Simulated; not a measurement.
# Pt4Na2, a composed functional: a self-consistent calculation at fixed positions

Program: an electronic-structure code (development build), plane waves with its own PAW datasets. The cell is a known structure type with other elements put in, at an estimated volume, with no exact symmetry. It was generated, and needn't be a real material.

## Input

Lengths are in Å, energies in eV and positions fractional. Keys for the starting density, mixing and convergence are left out.

```yaml
crystal:
  lattice:
    - [0.06746231, 3.50993784, 3.72139693]
    - [3.85318754, 0.01525798, 3.77360126]
    - [3.94197286, 3.6509285, -0.07352835]
  atoms:
    - { symbol: Pt, position: [0.429335, 0.535419, 0.518419] }
    - { symbol: Pt, position: [0.002658, 0.492642, 0.492075] }
    - { symbol: Pt, position: [0.499063, 0.550976, 0.936417] }
    - { symbol: Pt, position: [0.511535, 0.024757, 0.51741] }
    - { symbol: Na, position: [0.08111, 0.139743, 0.115657] }
    - { symbol: Na, position: [0.8682, 0.89966, 0.842563] }
kpoints:
  mp_grid: { grid: [4, 4, 4], shift: [0.0, 0.5, 0.0] }
magnetization:
  spin_polarized: false
scf:
  occupations: { method: fermi_dirac }
  lower_state_search: "off"
hamiltonian:
  pseudopotentials: { kind: paw }
  xc: { exchange: { b88: 0.57, rpbe: 0.43 }, correlation: lyp }
basis:
  ecutwfc: 420
```

## Result

- Free energy: -53131.1535 eV per cell, -8855.1923 eV per atom (its zero depends on the PAW datasets)
- Energy extrapolated to zero smearing: -53131.1003 eV per cell
- Valence electrons: 90
- k-points at the start of the run: 32
- Spin: not polarised

Electrons near each atom are the smooth valence density's integral over a sphere (radii in Å: Pt 1.40, Na 1.40). The spheres may overlap, only waves up to 11 Å⁻¹ are summed, and the values aren't ionic charges.

| Atom | Electrons |
|---|---|
| Pt 1 | 17.25 |
| Pt 2 | 17.27 |
| Pt 3 | 17.22 |
| Pt 4 | 17.26 |
| Na 5 | 8.43 |
| Na 6 | 8.47 |

Long-wave Fourier components of the smooth valence density, as its integral over the cell times exp(-iG·r), in electrons:

| h k l | d, Å | Re | Im |
|---|---|---|---|
| 0 0 1 | 4.431 | -19.3 | 9.26 |
| 1 1 1 | 4.313 | 17.3 | -5.44 |
| 0 1 0 | 4.292 | -16.0 | 3.29 |
| 1 0 0 | 4.207 | -14.5 | -3.34 |
| 0 1 1 | 3.861 | -0.91 | -0.70 |
| 1 1 0 | 3.783 | 1.53 | 1.47 |
| 1 0 1 | 3.569 | 0.75 | -3.40 |
| 1 0 -1 | 2.708 | 11.6 | 10.4 |
| 1 2 1 | 2.696 | -13.3 | -5.25 |
| 1 1 2 | 2.677 | -12.0 | 3.69 |
| 0 1 -1 | 2.641 | 14.2 | 2.59 |
| 1 -1 0 | 2.568 | 9.27 | 11.9 |
| 2 1 1 | 2.553 | -11.9 | 4.26 |
| 0 1 2 | 2.346 | -24.3 | -5.72 |

This state isn't known to be the ground state.
